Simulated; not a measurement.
# CaCuO2, PBE with spin-orbit coupling: a self-consistent calculation at fixed positions

Program: an electronic-structure code (development build), plane waves with its own PAW datasets. The cell is a known structure type with other elements put in, at an estimated volume. It was generated, and needn't be a real material.

## Input

Lengths are in Å, energies in eV and positions fractional. Keys for the starting density, mixing and convergence are left out.

```yaml
crystal:
  lattice:
    - [3.91113903, 0.0, 0.0]
    - [0.0, 3.91113903, 0.0]
    - [0.0, 0.0, 3.37187327]
  atoms:
    - { symbol: Ca, position: [0.5, 0.5, 0.5] }
    - { symbol: Cu, position: [0.0, 0.0, 0.0], spin: 1, spin_axis: [0.0, 0.0, 1.0] }
    - { symbol: O, position: [0.5, 0.0, 0.0] }
    - { symbol: O, position: [0.0, 0.5, 0.0] }
kpoints:
  mp_grid: { grid: [5, 5, 5], shift: [0.0, 0.0, 0.5] }
magnetization:
  noncollinear: true
  spin_orbit: true
scf:
  occupations: { method: fermi_dirac }
hamiltonian:
  pseudopotentials: { kind: paw_fr }
  xc: pbe
basis:
  ecutwfc: 420
```

## Result

- Free energy: -9579.3622 eV per cell, -2394.8405 eV per atom (its zero depends on the PAW datasets)
- Energy extrapolated to zero smearing: -9579.3510 eV per cell
- Valence electrons: 41
- k-points at the start of the run: 18
- Spin: spinor wavefunctions, with every site's spin moment under 0.01 μB

Electrons near each atom are the smooth valence density's integral over a sphere (radii in Å: Ca 1.40, Cu 1.40, O 0.95). The spheres may overlap, only waves up to 11 Å⁻¹ are summed, and the values aren't ionic charges.

| Atom | Electrons |
|---|---|
| Ca 1 | 8.43 |
| Cu 2 | 19.08 |
| O 3 | 5.64 |
| O 4 | 5.64 |

Long-wave Fourier components of the smooth valence density, as its integral over the cell times exp(-iG·r), in electrons:

| h k l | d, Å | Re | Im |
|---|---|---|---|
| 0 1 0 | 3.911 | 9.09 | 0.00 |
| 1 0 0 | 3.911 | 9.09 | 0.00 |
| 0 0 1 | 3.372 | 18.7 | 0.00 |
| 1 1 0 | 2.766 | 10.6 | 0.00 |
| 1 -1 0 | 2.766 | 10.6 | 0.00 |
| 0 1 1 | 2.554 | 18.2 | 0.00 |
| 0 1 -1 | 2.554 | 18.2 | 0.00 |
| 1 0 1 | 2.554 | 18.2 | 0.00 |
| 1 0 -1 | 2.554 | 18.2 | 0.00 |
| 1 1 1 | 2.138 | 1.47 | 0.00 |
| 1 1 -1 | 2.138 | 1.47 | 0.00 |
| 1 -1 1 | 2.138 | 1.47 | 0.00 |
| 1 -1 -1 | 2.138 | 1.47 | 0.00 |
| 0 2 0 | 1.956 | 20.5 | 0.00 |

This state isn't known to be the ground state.
